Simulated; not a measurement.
# Na3SO4F, a composed functional: a self-consistent calculation at fixed positions

Program: an electronic-structure code (development build), plane waves with its own PAW datasets. The cell is strained, with displaced atoms. It was generated, and needn't be a real material.

## Input

Lengths are in Å, energies in eV and positions fractional. Keys for the starting density, mixing and convergence are left out.

```yaml
crystal:
  lattice:
    - [4.737807, 0.011524, -0.101621]
    - [-0.137303, 4.711517, -0.079694]
    - [-0.250713, -0.236012, 4.678138]
  atoms:
    - { symbol: Na, position: [0.501141, 0.501504, 0.004131] }
    - { symbol: Na, position: [0.998355, 0.503601, 0.496256] }
    - { symbol: Na, position: [0.49749, 0.003798, 0.494837] }
    - { symbol: S, position: [0.497975, 0.493964, 0.495567] }
    - { symbol: O, position: [0.317752, 0.312733, 0.319358] }
    - { symbol: O, position: [0.673216, 0.664719, 0.32205] }
    - { symbol: O, position: [0.320885, 0.674963, 0.671653] }
    - { symbol: O, position: [0.671365, 0.322287, 0.66592] }
    - { symbol: F, position: [0.004204, 0.990765, 0.99851] }
kpoints:
  mp_grid: { grid: [2, 2, 2], shift: [0, 0, 0] }
magnetization:
  spin_polarized: false
scf:
  occupations: { method: gaussian, width: 0.0123 }
hamiltonian:
  pseudopotentials: { kind: paw }
  xc:
    exchange: pbe
    correlation: pbe
    exx: { coeff: 0.215, omega: 0.289 }
basis:
  ecutwfc: 420
```

## Result

The hybrid ran on the mesh above. Its free energy and density were then corrected to a 4×4×4 mesh, by adding the change that a PBE run showed between the two meshes.

- Free energy: -8434.3165 eV per cell, -937.1463 eV per atom (its zero depends on the PAW datasets)
- Valence electrons: 64
- k-points at the start of the run: 8
- Spin: not polarised

Electrons near each atom are the smooth valence density's integral over a sphere (radii in Å: Na 1.40, S 1.32, O 0.95, F 0.96). The spheres may overlap, only waves up to 11 Å⁻¹ are summed, and the values aren't ionic charges.

| Atom | Electrons |
|---|---|
| Na 1 | 9.92 |
| Na 2 | 9.86 |
| Na 3 | 9.90 |
| S 4 | 11.56 |
| O 5 | 6.24 |
| O 6 | 6.15 |
| O 7 | 6.11 |
| O 8 | 6.21 |
| F 9 | 6.68 |

Long-wave Fourier components of the smooth valence density, as its integral over the cell times exp(-iG·r), in electrons:

| h k l | d, Å | Re | Im |
|---|---|---|---|
| 1 0 0 | 4.723 | -14.6 | -0.45 |
| 0 1 0 | 4.702 | -14.6 | -0.05 |
| 0 0 1 | 4.667 | -14.8 | -0.99 |
| 1 0 -1 | 3.455 | 5.87 | -0.53 |
| 0 1 -1 | 3.430 | 6.22 | 0.36 |
| 1 -1 0 | 3.386 | 5.71 | -1.56 |
| 1 1 0 | 3.281 | 5.44 | 0.10 |
| 0 1 1 | 3.205 | 5.10 | 1.11 |
| 1 0 1 | 3.199 | 5.46 | 0.26 |
| 1 1 -1 | 2.821 | 21.6 | -12.7 |
| 1 -1 -1 | 2.749 | 21.8 | 12.5 |
| 1 -1 1 | 2.732 | 21.1 | -11.6 |
| 1 1 1 | 2.565 | 19.6 | 11.7 |
| 2 0 0 | 2.362 | 15.0 | -0.43 |

This state isn't known to be the ground state.
